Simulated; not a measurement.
# GaNi2Hf, PBE: a self-consistent calculation at fixed positions

Program: an electronic-structure code (development build), plane waves with its own PAW datasets. The cell matches entry 1523077 of the Crystallography Open Database, at 0.977 times its volume per atom.

## Input

Lengths are in Å, energies in eV and positions fractional. Keys for the starting density, mixing and convergence are left out.

```yaml
crystal:
  lattice:
    - [0.0, 2.99919, 2.99919]
    - [2.99919, 0.0, 2.99919]
    - [2.99919, 2.99919, 0.0]
  atoms:
    - { symbol: Ga, position: [0.0, 0.0, 0.0] }
    - { symbol: Ni, position: [0.25, 0.25, 0.25] }
    - { symbol: Ni, position: [0.75, 0.75, 0.75] }
    - { symbol: Hf, position: [0.5, 0.5, 0.5] }
kpoints:
  mp_grid: { grid: [5, 5, 5], shift: [0.0, 0.0, 0.0] }
magnetization:
  spin_polarized: false
scf:
  occupations: { method: fermi_dirac }
  lower_state_search: "off"
hamiltonian:
  pseudopotentials: { kind: paw }
  xc: pbe
basis:
  ecutwfc: 420
```

## Result

- Free energy: -31185.9663 eV per cell, -7796.4916 eV per atom (its zero depends on the PAW datasets)
- Energy extrapolated to zero smearing: -31185.9165 eV per cell
- Valence electrons: 75
- k-points at the start of the run: 10
- Spin: not polarised

Electrons near each atom are the smooth valence density's integral over a sphere (radii in Å: Ga 1.40, Ni 1.38, Hf 1.40). The spheres may overlap, only waves up to 11 Å⁻¹ are summed, and the values aren't ionic charges.

| Atom | Electrons |
|---|---|
| Ga 1 | 12.48 |
| Ni 2 | 18.02 |
| Ni 3 | 18.02 |
| Hf 4 | 24.31 |

Long-wave Fourier components of the smooth valence density, as its integral over the cell times exp(-iG·r), in electrons:

| h k l | d, Å | Re | Im |
|---|---|---|---|
| 0 0 1 | 3.463 | -9.17 | 0.00 |
| 0 1 0 | 3.463 | -9.17 | 0.00 |
| 1 0 0 | 3.463 | -9.17 | 0.00 |
| 1 1 1 | 3.463 | -9.17 | 0.00 |
| 0 1 1 | 2.999 | -0.80 | 0.00 |
| 1 0 1 | 2.999 | -0.80 | 0.00 |
| 1 1 0 | 2.999 | -0.80 | 0.00 |
| 1 2 1 | 2.121 | 42.1 | 0.00 |
| 2 1 1 | 2.121 | 42.1 | 0.00 |
| 0 1 -1 | 2.121 | 42.1 | 0.00 |
| 1 0 -1 | 2.121 | 42.1 | 0.00 |
| 1 1 2 | 2.121 | 42.1 | 0.00 |
| 1 -1 0 | 2.121 | 42.1 | 0.00 |
| 0 1 2 | 1.809 | -4.29 | 0.00 |

This state isn't known to be the ground state.
